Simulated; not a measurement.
# GdF3, revPBE: a self-consistent calculation at fixed positions

Program: an electronic-structure code (development build), plane waves with its own PAW datasets. The system is an isolated atom, molecule or cluster in a periodic box.

## Input

Lengths are in Å, energies in eV and positions fractional. Keys for the starting density, mixing and convergence are left out.

```yaml
crystal:
  lattice:
    - [13.635759, 0.0, 0.0]
    - [0.0, 14.110785, 0.0]
    - [0.0, 0.0, 11.956134]
  atoms:
    - { symbol: Gd, position: [0.463280919, 0.518288537, 0.48264979], spin: 7 }
    - { symbol: F, position: [0.388638472, 0.350709071, 0.457128866] }
    - { symbol: F, position: [0.637073368, 0.554747, 0.413911398] }
    - { symbol: F, position: [0.362926632, 0.649290929, 0.586088602] }
kpoints:
  mp_grid: { grid: [1, 1, 1], shift: [0.0, 0.0, 0.0] }
magnetization:
  spin_polarized: true
scf:
  occupations: { method: fermi_dirac }
hamiltonian:
  pseudopotentials: { kind: paw }
  xc: revpbe
total_charge: -1
basis:
  ecutwfc: 420
```

## Result

- Free energy: -11774.3710 eV per cell, -2943.5927 eV per atom (its zero depends on the PAW datasets)
- Energy extrapolated to zero smearing: -11774.2748 eV per cell
- Valence electrons: 40
- k-points at the start of the run: 1
- Spin: collinear
- Total spin moment of the cell: about 7.4 μB

Electrons near each atom are the smooth valence density's integral over a sphere (radii in Å: Gd 1.40, F 0.96). The spheres may overlap, only waves up to 11 Å⁻¹ are summed, and the values aren't ionic charges. The spin moments are the program's own, from other spheres that don't overlap.

| Atom | Electrons | Spin moment, μB |
|---|---|---|
| Gd 1 | 15.51 | 6.71 |
| F 2 | 6.61 | -0.01 |
| F 3 | 6.61 | -0.01 |
| F 4 | 6.61 | -0.01 |

Long-wave Fourier components of the smooth valence density, as its integral over the cell times exp(-iG·r), in electrons:

| h k l | d, Å | Re | Im |
|---|---|---|---|
| 0 1 0 | 14.111 | -32.4 | 4.44 |
| 1 0 0 | 13.636 | -31.6 | -8.64 |
| 0 0 1 | 11.956 | -36.3 | -3.77 |
| 1 1 0 | 9.806 | 25.5 | 1.77 |
| 1 -1 0 | 9.806 | 27.1 | 7.25 |
| 0 1 1 | 9.122 | 26.4 | 0.90 |
| 0 1 -1 | 9.122 | 32.7 | -7.51 |
| 1 0 1 | 8.990 | 33.0 | 11.3 |
| 1 0 -1 | 8.990 | 24.9 | 5.01 |
| 1 1 1 | 7.582 | -24.3 | -1.63 |
| 1 1 -1 | 7.582 | -22.2 | -3.32 |
| 1 -1 1 | 7.582 | -30.5 | -14.1 |
| 1 -1 -1 | 7.582 | -19.9 | 1.00 |
| 0 2 0 | 7.055 | 16.1 | -8.06 |

This state isn't known to be the ground state.
